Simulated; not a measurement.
# CeSi2Cr2C, PBE: a self-consistent calculation at fixed positions

Program: an electronic-structure code (development build), plane waves with its own PAW datasets. The cell matches entry 1522008 of the Crystallography Open Database, at 1.002 times its volume per atom.

## Input

Lengths are in Å, energies in eV and positions fractional. Keys for the starting density, mixing and convergence are left out.

```yaml
crystal:
  lattice:
    - [4.016124, 0.0, 0.0]
    - [0.0, 4.016124, 0.0]
    - [0.0, 0.0, 5.289798]
  atoms:
    - { symbol: Ce, position: [0.0, 0.0, 0.0] }
    - { symbol: Si, position: [0.5, 0.5, 0.224] }
    - { symbol: Si, position: [0.5, 0.5, 0.776] }
    - { symbol: Cr, position: [0.0, 0.5, 0.5] }
    - { symbol: Cr, position: [0.5, 0.0, 0.5] }
    - { symbol: C, position: [0.0, 0.0, 0.5] }
kpoints:
  mp_grid: { grid: [5, 5, 4], shift: [0.0, 0.0, 0.0] }
magnetization:
  spin_polarized: false
scf:
  occupations: { method: cold, width: 0.082 }
  lower_state_search: "off"
hamiltonian:
  pseudopotentials: { kind: paw }
  xc: pbe
basis:
  ecutwfc: 420
```

## Result

- Free energy: -14856.5768 eV per cell, -2476.0961 eV per atom (its zero depends on the PAW datasets)
- Energy extrapolated to zero smearing: -14856.5765 eV per cell
- Valence electrons: 52
- k-points at the start of the run: 18
- Spin: not polarised

Electrons near each atom are the smooth valence density's integral over a sphere (radii in Å: Ce 1.40, Si 1.40, Cr 1.40, C 1.06). The spheres may overlap, only waves up to 11 Å⁻¹ are summed, and the values aren't ionic charges.

| Atom | Electrons |
|---|---|
| Ce 1 | 9.42 |
| Si 2 | 3.69 |
| Si 3 | 3.69 |
| Cr 4 | 14.00 |
| Cr 5 | 14.00 |
| C 6 | 3.90 |

Long-wave Fourier components of the smooth valence density, as its integral over the cell times exp(-iG·r), in electrons:

| h k l | d, Å | Re | Im |
|---|---|---|---|
| 0 0 1 | 5.290 | -18.2 | 0.00 |
| 0 1 0 | 4.016 | 5.80 | 0.00 |
| 1 0 0 | 4.016 | 5.80 | 0.00 |
| 0 1 1 | 3.199 | 2.15 | 0.00 |
| 0 1 -1 | 3.199 | 2.15 | 0.00 |
| 1 0 1 | 3.199 | 2.15 | 0.00 |
| 1 0 -1 | 3.199 | 2.15 | 0.00 |
| 1 1 0 | 2.840 | -9.98 | 0.00 |
| 1 -1 0 | 2.840 | -9.98 | 0.00 |
| 0 0 2 | 2.645 | 21.3 | 0.00 |
| 1 1 1 | 2.502 | 17.7 | 0.00 |
| 1 1 -1 | 2.502 | 17.7 | 0.00 |
| 1 -1 1 | 2.502 | 17.7 | 0.00 |
| 1 -1 -1 | 2.502 | 17.7 | 0.00 |

This state isn't known to be the ground state.
